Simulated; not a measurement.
# Ni4Se4Tl2, a composed functional: a self-consistent calculation at fixed positions

Program: an electronic-structure code (development build), plane waves with its own PAW datasets. The cell is strained, with displaced atoms. It was generated, and needn't be a real material.

## Input

Lengths are in Å, energies in eV and positions fractional. Keys for the starting density, mixing and convergence are left out.

```yaml
crystal:
  lattice:
    - [0.040965, 7.341172, -0.03906]
    - [3.725359, 0.020483, -0.001045]
    - [1.874734, 1.879406, -6.700565]
  atoms:
    - { symbol: Ni, position: [0.371657, 0.258361, 0.50458] }
    - { symbol: Ni, position: [0.873828, 0.266198, 0.50905] }
    - { symbol: Ni, position: [0.129102, 0.759218, 0.488961] }
    - { symbol: Ni, position: [0.625975, 0.740412, 0.499031] }
    - { symbol: Se, position: [0.174399, 0.341437, 0.29301] }
    - { symbol: Se, position: [0.68567, 0.385024, 0.265563] }
    - { symbol: Se, position: [0.316966, 0.639075, 0.729312] }
    - { symbol: Se, position: [0.823323, 0.661499, 0.714946] }
    - { symbol: Tl, position: [0.00814, 0.997189, 0.006057] }
    - { symbol: Tl, position: [0.511645, 0.008309, 0.984378] }
kpoints:
  mp_grid: { grid: [3, 5, 3], shift: [0.0, 0.0, 0.0] }
magnetization:
  spin_polarized: false
scf:
  occupations: { method: fermi_dirac, width: 0.1219 }
  lower_state_search: "off"
hamiltonian:
  pseudopotentials: { kind: paw }
  xc: { exchange: slater, correlation: pbe }
basis:
  ecutwfc: 420
```

## Result

- Free energy: -66457.4944 eV per cell, -6645.7494 eV per atom (its zero depends on the PAW datasets)
- Energy extrapolated to zero smearing: -66457.2769 eV per cell
- Valence electrons: 162
- k-points at the start of the run: 23
- Spin: not polarised

Electrons near each atom are the smooth valence density's integral over a sphere (radii in Å: Ni 1.38, Se 1.40, Tl 1.40). The spheres may overlap, only waves up to 11 Å⁻¹ are summed, and the values aren't ionic charges.

| Atom | Electrons |
|---|---|
| Ni 1 | 17.91 |
| Ni 2 | 18.02 |
| Ni 3 | 18.07 |
| Ni 4 | 17.88 |
| Se 5 | 15.29 |
| Se 6 | 15.08 |
| Se 7 | 15.13 |
| Se 8 | 15.22 |
| Tl 9 | 11.22 |
| Tl 10 | 11.21 |

Long-wave Fourier components of the smooth valence density, as the integral over the cell of the density times exp(-iG·r), in electrons:

| h k l | d, Å | Re | Im |
|---|---|---|---|
| 1 0 0 | 7.060 | 1.41 | 0.05 |
| 0 0 1 | 6.690 | -55.5 | 0.96 |
| 1 0 1 | 5.697 | -1.54 | -0.53 |
| 1 0 -1 | 4.303 | -1.56 | 3.33 |
| 0 1 1 | 3.589 | -10.7 | 1.47 |
| 0 1 0 | 3.588 | -15.6 | 1.14 |
| 2 0 1 | 3.549 | -15.3 | -1.33 |
| 2 0 0 | 3.530 | -16.0 | -1.91 |
| 1 0 2 | 3.405 | 6.50 | -1.47 |
| 0 0 2 | 3.345 | 29.1 | 0.91 |
| 1 1 1 | 3.313 | -2.53 | 1.72 |
| 1 -1 0 | 3.284 | 3.77 | -2.14 |
| 1 1 0 | 3.120 | -0.67 | -3.00 |
| 1 -1 -1 | 3.097 | 0.35 | 1.90 |

This state isn't known to be the ground state. Spin polarisation was switched off, and a magnetic state may lie much lower.
